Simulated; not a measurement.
# BiRbCl6, PBE with spin-orbit coupling: a self-consistent calculation at fixed positions

Program: an electronic-structure code (development build), plane waves with its own PAW datasets. The cell is a known structure type with other elements put in, at an estimated volume. It was generated, and needn't be a real material.

## Input

Lengths are in Å, energies in eV and positions fractional. Keys for the starting density, mixing and convergence are left out.

```yaml
crystal:
  lattice:
    - [4.627475, 2.671671, 3.155791]
    - [-4.627475, 2.671671, 3.155791]
    - [0.0, -5.343353, 3.155791]
  atoms:
    - { symbol: Bi, position: [0.0, 0.0, 0.0] }
    - { symbol: Rb, position: [0.5, 0.5, 0.5] }
    - { symbol: Cl, position: [0.716, 0.789, 0.103] }
    - { symbol: Cl, position: [0.103, 0.716, 0.789] }
    - { symbol: Cl, position: [0.789, 0.103, 0.716] }
    - { symbol: Cl, position: [0.284, 0.211, 0.897] }
    - { symbol: Cl, position: [0.897, 0.284, 0.211] }
    - { symbol: Cl, position: [0.211, 0.897, 0.284] }
kpoints:
  mp_grid: { grid: [3, 3, 3], shift: [0.0, 0.0, 0.0] }
magnetization:
  noncollinear: true
  spin_orbit: true
scf:
  occupations: { method: fermi_dirac }
hamiltonian:
  pseudopotentials: { kind: paw_fr }
  xc: pbe
basis:
  ecutwfc: 420
```

## Result

- Free energy: -22187.1802 eV per cell, -2773.3975 eV per atom (its zero depends on the PAW datasets)
- Energy extrapolated to zero smearing: -22187.1802 eV per cell
- Valence electrons: 66
- k-points at the start of the run: 6
- Spin: spinor wavefunctions, with every site's spin moment under 0.01 μB

Electrons near each atom are the smooth valence density's integral over a sphere (radii in Å: Bi 1.40, Rb 1.40, Cl 1.28). The spheres may overlap, only waves up to 11 Å⁻¹ are summed, and the values aren't ionic charges.

| Atom | Electrons |
|---|---|
| Bi 1 | 13.56 |
| Rb 2 | 7.42 |
| Cl 3 | 6.34 |
| Cl 4 | 6.34 |
| Cl 5 | 6.34 |
| Cl 6 | 6.34 |
| Cl 7 | 6.34 |
| Cl 8 | 6.34 |

Long-wave Fourier components of the smooth valence density, as its integral over the cell times exp(-iG·r), in electrons:

| h k l | d, Å | Re | Im |
|---|---|---|---|
| 0 0 1 | 6.117 | 15.2 | 0.00 |
| 1 0 0 | 6.117 | 15.2 | 0.00 |
| 0 1 0 | 6.117 | 15.2 | 0.00 |
| 1 -1 0 | 4.628 | 14.2 | 0.00 |
| 0 1 -1 | 4.628 | 14.2 | 0.00 |
| 1 0 -1 | 4.628 | 14.2 | 0.00 |
| 1 0 1 | 4.076 | 17.5 | 0.00 |
| 0 1 1 | 4.076 | 17.5 | 0.00 |
| 1 1 0 | 4.076 | 17.5 | 0.00 |
| 1 1 -1 | 3.691 | 9.46 | 0.00 |
| 1 -1 1 | 3.691 | 9.46 | 0.00 |
| 1 -1 -1 | 3.691 | 9.46 | 0.00 |
| 1 1 1 | 3.156 | -13.7 | 0.00 |
| 0 0 2 | 3.059 | 1.26 | 0.00 |

This state isn't known to be the ground state.
